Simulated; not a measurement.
# F6CoSn, PBE: a self-consistent calculation at fixed positions

Program: an electronic-structure code (development build), plane waves with its own PAW datasets. The cell is a slab in vacuum. It was generated, and needn't be a real material.

## Input

Lengths are in Å, energies in eV and positions fractional. Keys for the starting density, mixing and convergence are left out.

```yaml
crystal:
  lattice:
    - [5.469525, 0.0, 0.0]
    - [-2.191543, -4.566937, 0.0]
    - [0.0, 0.0, 20.7838047]
  atoms:
    - { symbol: F, position: [0.069806, 0.981633, 0.51335509] }
    - { symbol: F, position: [0.268789, 0.611093, 0.41870223] }
    - { symbol: F, position: [0.003553, 0.349083, 0.59102772] }
    - { symbol: F, position: [0.499681, 0.42393, 0.54194401] }
    - { symbol: F, position: [0.739533, 0.6283, 0.42804348] }
    - { symbol: F, position: [0.654777, 0.092021, 0.46294107] }
    - { symbol: Co, position: [0.338897, 0.743326, 0.52416739] }
    - { symbol: Sn, position: [0.012505, 0.117016, 0.40897228] }
kpoints:
  mp_grid: { grid: [4, 4, 1], shift: [0.5, 0.0, 0.0] }
magnetization:
  spin_polarized: false
scf:
  occupations: { method: fermi_dirac, width: 0.0513 }
  lower_state_search: "off"
hamiltonian:
  pseudopotentials: { kind: paw }
  xc: pbe
efield:
  axis: 3
  dipole_correction: true
basis:
  ecutwfc: 420
```

## Result

- Free energy: -15990.8668 eV per cell, -1998.8583 eV per atom (its zero depends on the PAW datasets)
- Energy extrapolated to zero smearing: -15990.7867 eV per cell
- Valence electrons: 73
- k-points at the start of the run: 8
- Spin: not polarised

Electrons near each atom are the smooth valence density's integral over a sphere (radii in Å: F 0.96, Co 1.39, Sn 1.40). The spheres may overlap, only waves up to 11 Å⁻¹ are summed, and the values aren't ionic charges.

| Atom | Electrons |
|---|---|
| F 1 | 6.54 |
| F 2 | 6.57 |
| F 3 | 6.41 |
| F 4 | 6.45 |
| F 5 | 6.55 |
| F 6 | 6.59 |
| Co 7 | 15.53 |
| Sn 8 | 11.84 |

Long-wave Fourier components of the smooth valence density, as the integral over the cell of the density times exp(-iG·r), in electrons:

| h k l | d, Å | Re | Im |
|---|---|---|---|
| 0 0 1 | 20.784 | -66.9 | -6.69 |
| 0 0 2 | 10.392 | 50.6 | 10.5 |
| 0 0 3 | 6.928 | -29.4 | -9.76 |
| 0 0 4 | 5.196 | 9.29 | 4.67 |
| 1 0 0 | 4.931 | 4.05 | -10.6 |
| 1 0 1 | 4.798 | 0.83 | 7.04 |
| 1 0 -1 | 4.798 | -4.39 | 13.4 |
| 0 1 0 | 4.567 | -0.05 | 5.25 |
| 0 1 1 | 4.460 | 0.44 | -10.3 |
| 0 1 -1 | 4.460 | -1.27 | -2.13 |
| 1 0 2 | 4.455 | -9.35 | -3.73 |
| 1 0 -2 | 4.455 | 1.41 | -14.6 |
| 1 -1 0 | 4.443 | -0.48 | 16.8 |
| 1 -1 1 | 4.345 | 2.97 | -19.8 |

This state isn't known to be the ground state. Spin polarisation was switched off, and a magnetic state may lie much lower.
